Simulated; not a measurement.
# Cd6Sc2, PBE: a self-consistent calculation at fixed positions

Program: an electronic-structure code (development build), plane waves with its own PAW datasets. The cell is a crystal's, with a point defect. It was generated, and needn't be a real material.

## Input

Lengths are in Å, energies in eV and positions fractional. Keys for the starting density, mixing and convergence are left out.

```yaml
crystal:
  lattice:
    - [3.150175, 5.453037, 0.030152]
    - [-3.119395, 5.435266, -0.003581]
    - [0.025862, 0.011762, 4.831839]
  atoms:
    - { symbol: Cd, position: [0.380207, 0.311517, 0.286026] }
    - { symbol: Sc, position: [0.659801, 0.660231, 0.775876] }
    - { symbol: Cd, position: [0.835774, 0.788855, 0.238934] }
    - { symbol: Cd, position: [0.152095, 0.642306, 0.739454] }
    - { symbol: Cd, position: [0.3489, 0.820504, 0.215755] }
    - { symbol: Cd, position: [0.116719, 0.224069, 0.738358] }
    - { symbol: Sc, position: [0.826018, 0.320375, 0.271618] }
    - { symbol: Cd, position: [0.62927, 0.216176, 0.745226] }
kpoints:
  mp_grid: { grid: [4, 4, 4], shift: [0.0, 0.5, 0.5] }
magnetization:
  spin_polarized: false
scf:
  occupations: { method: fermi_dirac }
  lower_state_search: "off"
hamiltonian:
  pseudopotentials: { kind: paw }
  xc: pbe
basis:
  ecutwfc: 420
```

## Result

- Free energy: -53797.9476 eV per cell, -6724.7435 eV per atom (its zero depends on the PAW datasets)
- Energy extrapolated to zero smearing: -53797.8674 eV per cell
- Valence electrons: 142
- k-points at the start of the run: 32
- Spin: not polarised

Electrons near each atom are the smooth valence density's integral over a sphere (radii in Å: Cd 1.40, Sc 1.40). The spheres may overlap, only waves up to 11 Å⁻¹ are summed, and the values aren't ionic charges.

| Atom | Electrons |
|---|---|
| Cd 1 | 18.87 |
| Sc 2 | 9.65 |
| Cd 3 | 18.86 |
| Cd 4 | 18.82 |
| Cd 5 | 18.84 |
| Cd 6 | 18.90 |
| Sc 7 | 9.62 |
| Cd 8 | 18.94 |

Long-wave Fourier components of the smooth valence density, as its integral over the cell times exp(-iG·r), in electrons:

| h k l | d, Å | Re | Im |
|---|---|---|---|
| 1 0 0 | 5.446 | -3.58 | -8.79 |
| 1 1 0 | 5.444 | -3.29 | 14.5 |
| 0 1 0 | 5.420 | -7.96 | -4.66 |
| 0 0 1 | 4.832 | -1.62 | 0.74 |
| 1 0 1 | 3.635 | 1.59 | 15.9 |
| 1 1 1 | 3.622 | -1.06 | -0.05 |
| 0 1 -1 | 3.619 | -16.5 | 18.7 |
| 1 1 -1 | 3.605 | 3.00 | -11.8 |
| 0 1 1 | 3.594 | 22.5 | 0.77 |
| 1 0 -1 | 3.594 | -3.68 | -12.0 |
| 2 1 0 | 3.149 | -15.9 | -7.25 |
| 1 -1 0 | 3.135 | -2.65 | -4.91 |
| 1 2 0 | 3.133 | 3.26 | -12.2 |
| 2 0 0 | 2.723 | -18.4 | -1.88 |

This state isn't known to be the ground state.
